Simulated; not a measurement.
# Sn2Ni2Co2, PBE: a self-consistent calculation at fixed positions

Program: an electronic-structure code (development build), plane waves with its own PAW datasets. The cell is a slab in vacuum. It was generated, and needn't be a real material.

## Input

Lengths are in Å, energies in eV and positions fractional. Keys for the starting density, mixing and convergence are left out.

```yaml
crystal:
  lattice:
    - [5.049806, 0.0, 0.0]
    - [-0.004932, -3.981567, 0.0]
    - [0.0, 0.0, 13.036883]
  atoms:
    - { symbol: Sn, position: [0.262208, 0.565065, 0.146176] }
    - { symbol: Sn, position: [0.764569, 0.081427, 0.215117] }
    - { symbol: Ni, position: [0.764611, 0.593633, 0.129294] }
    - { symbol: Ni, position: [0.23813, 0.098593, 0.22706] }
    - { symbol: Co, position: [0.002008, 0.050447, 0.049853] }
    - { symbol: Co, position: [0.461037, 0.072366, 0.057831] }
kpoints:
  mp_grid: { grid: [4, 5, 1], shift: [0.5, 0.0, 0.0] }
magnetization:
  spin_polarized: false
scf:
  occupations: { method: fermi_dirac }
  lower_state_search: "off"
hamiltonian:
  pseudopotentials: { kind: paw }
  xc: pbe
basis:
  ecutwfc: 420
```

## Result

- Free energy: -33973.6178 eV per cell, -5662.2696 eV per atom (its zero depends on the PAW datasets)
- Energy extrapolated to zero smearing: -33973.4486 eV per cell
- Valence electrons: 98
- k-points at the start of the run: 10
- Spin: not polarised

Electrons near each atom are the smooth valence density's integral over a sphere (radii in Å: Sn 1.40, Ni 1.38, Co 1.39). The spheres may overlap, only waves up to 11 Å⁻¹ are summed, and the values aren't ionic charges.

| Atom | Electrons |
|---|---|
| Sn 1 | 12.87 |
| Sn 2 | 12.74 |
| Ni 3 | 18.15 |
| Ni 4 | 18.14 |
| Co 5 | 16.66 |
| Co 6 | 16.74 |

Long-wave Fourier components of the smooth valence density, as its integral over the cell times exp(-iG·r), in electrons:

| h k l | d, Å | Re | Im |
|---|---|---|---|
| 0 0 1 | 13.037 | 57.3 | -65.3 |
| 0 0 2 | 6.518 | -6.68 | -58.4 |
| 1 0 0 | 5.050 | 3.30 | -3.85 |
| 1 0 1 | 4.709 | -2.04 | -1.18 |
| 1 0 -1 | 4.709 | 5.10 | 2.85 |
| 0 0 3 | 4.346 | -19.4 | -16.4 |
| 1 0 2 | 3.992 | 2.37 | 4.08 |
| 1 0 -2 | 3.992 | -3.59 | 5.16 |
| 0 1 0 | 3.982 | 25.4 | -11.9 |
| 0 1 1 | 3.808 | 6.20 | -16.9 |
| 0 1 -1 | 3.808 | 21.6 | 8.74 |
| 0 1 2 | 3.398 | 4.40 | 0.53 |
| 0 1 -2 | 3.398 | 2.91 | 5.33 |
| 1 0 3 | 3.294 | 9.34 | -1.86 |

This state isn't known to be the ground state.
